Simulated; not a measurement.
# CsCuBr3, a composed functional: a self-consistent calculation at fixed positions

Program: an electronic-structure code (development build), plane waves with its own PAW datasets. The cell is a known structure type with other elements put in, at an estimated volume. It was generated, and needn't be a real material.

## Input

Lengths are in Å, energies in eV and positions fractional. Keys for the starting density, mixing and convergence are left out.

```yaml
crystal:
  lattice:
    - [5.29950951, 0.0, 0.0]
    - [0.0, 5.29950951, 0.0]
    - [0.0, 0.0, 5.29950951]
  atoms:
    - { symbol: Cs, position: [0.0, 0.0, 0.0] }
    - { symbol: Cu, position: [0.5, 0.5, 0.5] }
    - { symbol: Br, position: [0.0, 0.5, 0.5] }
    - { symbol: Br, position: [0.5, 0.0, 0.5] }
    - { symbol: Br, position: [0.5, 0.5, 0.0] }
kpoints:
  mp_grid: { grid: [4, 4, 4], shift: [0.5, 0.5, 0.5] }
magnetization:
  spin_polarized: false
scf:
  occupations: { method: fermi_dirac, width: 0.014 }
  lower_state_search: "off"
hamiltonian:
  pseudopotentials: { kind: paw }
  xc: { exchange: slater, correlation: lda }
basis:
  ecutwfc: 420
```

## Result

- Free energy: -20146.5210 eV per cell, -4029.3042 eV per atom (its zero depends on the PAW datasets)
- Energy extrapolated to zero smearing: -20146.5179 eV per cell
- Valence electrons: 49
- k-points at the start of the run: 4
- Spin: not polarised

Electrons near each atom are the smooth valence density's integral over a sphere (radii in Å: Cs 1.40, Cu 1.40, Br 1.40). The spheres may overlap, only waves up to 11 Å⁻¹ are summed, and the values aren't ionic charges.

| Atom | Electrons |
|---|---|
| Cs 1 | 6.69 |
| Cu 2 | 18.18 |
| Br 3 | 6.01 |
| Br 4 | 6.01 |
| Br 5 | 6.01 |

Long-wave Fourier components of the smooth valence density, as the integral over the cell of the density times exp(-iG·r), in electrons:

| h k l | d, Å | Re | Im |
|---|---|---|---|
| 0 0 1 | 5.300 | -16.3 | 0.00 |
| 0 1 0 | 5.300 | -16.3 | 0.00 |
| 1 0 0 | 5.300 | -16.3 | 0.00 |
| 0 1 1 | 3.747 | 16.0 | 0.00 |
| 0 1 -1 | 3.747 | 16.0 | 0.00 |
| 1 0 1 | 3.747 | 16.0 | 0.00 |
| 1 0 -1 | 3.747 | 16.0 | 0.00 |
| 1 1 0 | 3.747 | 16.0 | 0.00 |
| 1 -1 0 | 3.747 | 16.0 | 0.00 |
| 1 1 1 | 3.060 | -2.66 | 0.00 |
| 1 1 -1 | 3.060 | -2.66 | 0.00 |
| 1 -1 1 | 3.060 | -2.66 | 0.00 |
| 1 -1 -1 | 3.060 | -2.66 | 0.00 |
| 0 0 2 | 2.650 | 22.3 | 0.00 |

This state isn't known to be the ground state.
